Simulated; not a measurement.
# Hg4Nb2Na2, r2SCAN: a self-consistent calculation at fixed positions

Program: an electronic-structure code (development build), plane waves with its own PAW datasets. The cell is a known structure type with other elements put in, at an estimated volume. It was generated, and needn't be a real material.

## Input

Lengths are in Å, energies in eV and positions fractional. Keys for the starting density, mixing and convergence are left out.

```yaml
crystal:
  lattice:
    - [1.765666, 3.058219, 0.0]
    - [-1.765666, 3.058219, 0.0]
    - [0.0, 0.0, 15.6106]
  atoms:
    - { symbol: Hg, position: [0.3333, 0.3334, 0.141] }
    - { symbol: Hg, position: [0.6666, 0.6667, 0.641] }
    - { symbol: Hg, position: [0.3333, 0.3334, 0.359] }
    - { symbol: Hg, position: [0.6667, 0.6667, 0.859] }
    - { symbol: Nb, position: [0.0, 0.0, 0.25] }
    - { symbol: Nb, position: [0.0, 0.0, 0.75] }
    - { symbol: Na, position: [0.0, 0.0, 0.0] }
    - { symbol: Na, position: [0.0, 0.0, 0.5] }
kpoints:
  mp_grid: { grid: [6, 6, 2], shift: [0.0, 0.0, 0.0] }
magnetization:
  spin_polarized: false
scf:
  occupations: { method: fermi_dirac }
  lower_state_search: "off"
hamiltonian:
  pseudopotentials: { kind: paw }
  xc: r2scan
basis:
  ecutwfc: 500
```

## Result

- Free energy: -67411.0974 eV per cell, -8426.3872 eV per atom (its zero depends on the PAW datasets)
- Energy extrapolated to zero smearing: -67411.0109 eV per cell
- Valence electrons: 124
- k-points at the start of the run: 26
- Spin: not polarised

Electrons near each atom are the smooth valence density's integral over a sphere (radii in Å: Hg 1.40, Nb 1.40, Na 1.40). The spheres may overlap, only waves up to 11 Å⁻¹ are summed, and the values aren't ionic charges.

| Atom | Electrons |
|---|---|
| Hg 1 | 18.86 |
| Hg 2 | 18.86 |
| Hg 3 | 18.86 |
| Hg 4 | 18.86 |
| Nb 5 | 11.42 |
| Nb 6 | 11.42 |
| Na 7 | 8.39 |
| Na 8 | 8.39 |

Long-wave Fourier components of the smooth valence density, as its integral over the cell times exp(-iG·r), in electrons:

| h k l | d, Å | Re | Im |
|---|---|---|---|
| 0 0 2 | 7.805 | -21.3 | 0.00 |
| 0 0 4 | 3.903 | -23.3 | 0.00 |
| 0 1 0 | 3.058 | 1.76 | 0.01 |
| 1 1 0 | 3.058 | 1.77 | 0.00 |
| 1 0 0 | 3.058 | 1.77 | 0.00 |
| 0 1 1 | 3.001 | -33.4 | 0.01 |
| 0 1 -1 | 3.001 | 33.4 | -0.01 |
| 1 1 1 | 3.001 | 33.4 | 0.00 |
| 1 1 -1 | 3.001 | -33.4 | 0.01 |
| 1 0 1 | 3.001 | -33.4 | 0.00 |
| 1 0 -1 | 3.001 | 33.4 | 0.01 |
| 0 1 2 | 2.848 | 5.18 | 0.00 |
| 0 1 -2 | 2.848 | 5.18 | 0.00 |
| 1 0 2 | 2.848 | 5.18 | 0.01 |

This state isn't known to be the ground state.
